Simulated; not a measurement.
# O4Zn2Ga2, a composed functional: a self-consistent calculation at fixed positions

Program: an electronic-structure code (development build), plane waves with its own PAW datasets. The cell is a known structure type with other elements put in, then strained and with its atoms displaced. It was generated, and needn't be a real material.

## Input

Lengths are in Å, energies in eV and positions fractional. Keys for the starting density, mixing and convergence are left out.

```yaml
crystal:
  lattice:
    - [2.850362, 0.019908, -0.008558]
    - [-1.40794, 2.45453, -0.003234]
    - [-0.03493, -0.035409, 11.671191]
  atoms:
    - { symbol: O, position: [0.31624, 0.658466, 0.08166] }
    - { symbol: O, position: [0.619824, 0.317405, 0.580898] }
    - { symbol: O, position: [0.369741, 0.67498, 0.419919] }
    - { symbol: O, position: [0.633511, 0.303333, 0.919413] }
    - { symbol: Zn, position: [0.349079, 0.684306, 0.250788] }
    - { symbol: Zn, position: [0.675359, 0.351865, 0.754782] }
    - { symbol: Ga, position: [0.02592, 0.997962, 0.9926] }
    - { symbol: Ga, position: [0.015474, 0.026095, 0.494178] }
kpoints:
  mp_grid: { grid: [5, 5, 1], shift: [0, 0, 0] }
magnetization:
  spin_polarized: false
scf:
  occupations: { method: gaussian, width: 0.0938 }
hamiltonian:
  pseudopotentials: { kind: paw }
  xc: { exchange: pbe, correlation: pbe, exx: { coeff: 0.383 } }
basis:
  ecutwfc: 420
```

## Result

The hybrid ran on the mesh above. Its free energy and density were then corrected to a 7×7×2 mesh, by adding the change that a PBE run showed between the two meshes.

- Free energy: -16473.6029 eV per cell, -2059.2004 eV per atom (its zero depends on the PAW datasets)
- Valence electrons: 74
- k-points at the start of the run: 13
- Spin: not polarised

Electrons near each atom are the smooth valence density's integral over a sphere (radii in Å: O 0.95, Zn 1.40, Ga 1.40). The spheres may overlap, only waves up to 11 Å⁻¹ are summed, and the values aren't ionic charges.

| Atom | Electrons |
|---|---|
| O 1 | 5.89 |
| O 2 | 5.90 |
| O 3 | 5.97 |
| O 4 | 5.99 |
| Zn 5 | 11.44 |
| Zn 6 | 11.45 |
| Ga 7 | 13.95 |
| Ga 8 | 13.95 |

Long-wave Fourier components of the smooth valence density, as its integral over the cell times exp(-iG·r), in electrons:

| h k l | d, Å | Re | Im |
|---|---|---|---|
| 0 0 1 | 11.671 | 0.25 | 0.11 |
| 0 0 2 | 5.835 | 13.4 | 2.47 |
| 0 0 3 | 3.890 | -0.86 | 0.32 |
| 0 0 4 | 2.918 | 26.1 | 1.81 |
| 1 0 0 | 2.482 | -1.58 | -2.37 |
| 0 1 0 | 2.464 | 1.74 | -0.89 |
| 1 -1 0 | 2.453 | 2.21 | -1.31 |
| 1 0 -1 | 2.432 | 19.5 | -1.14 |
| 1 0 1 | 2.424 | -17.4 | -0.20 |
| 0 1 -1 | 2.414 | -19.4 | 1.75 |
| 0 1 1 | 2.408 | 19.3 | -0.03 |
| 1 -1 -1 | 2.401 | -21.1 | -3.03 |
| 1 -1 1 | 2.399 | 18.3 | -1.59 |
| 0 0 5 | 2.334 | 0.75 | 0.34 |

This state isn't known to be the ground state.
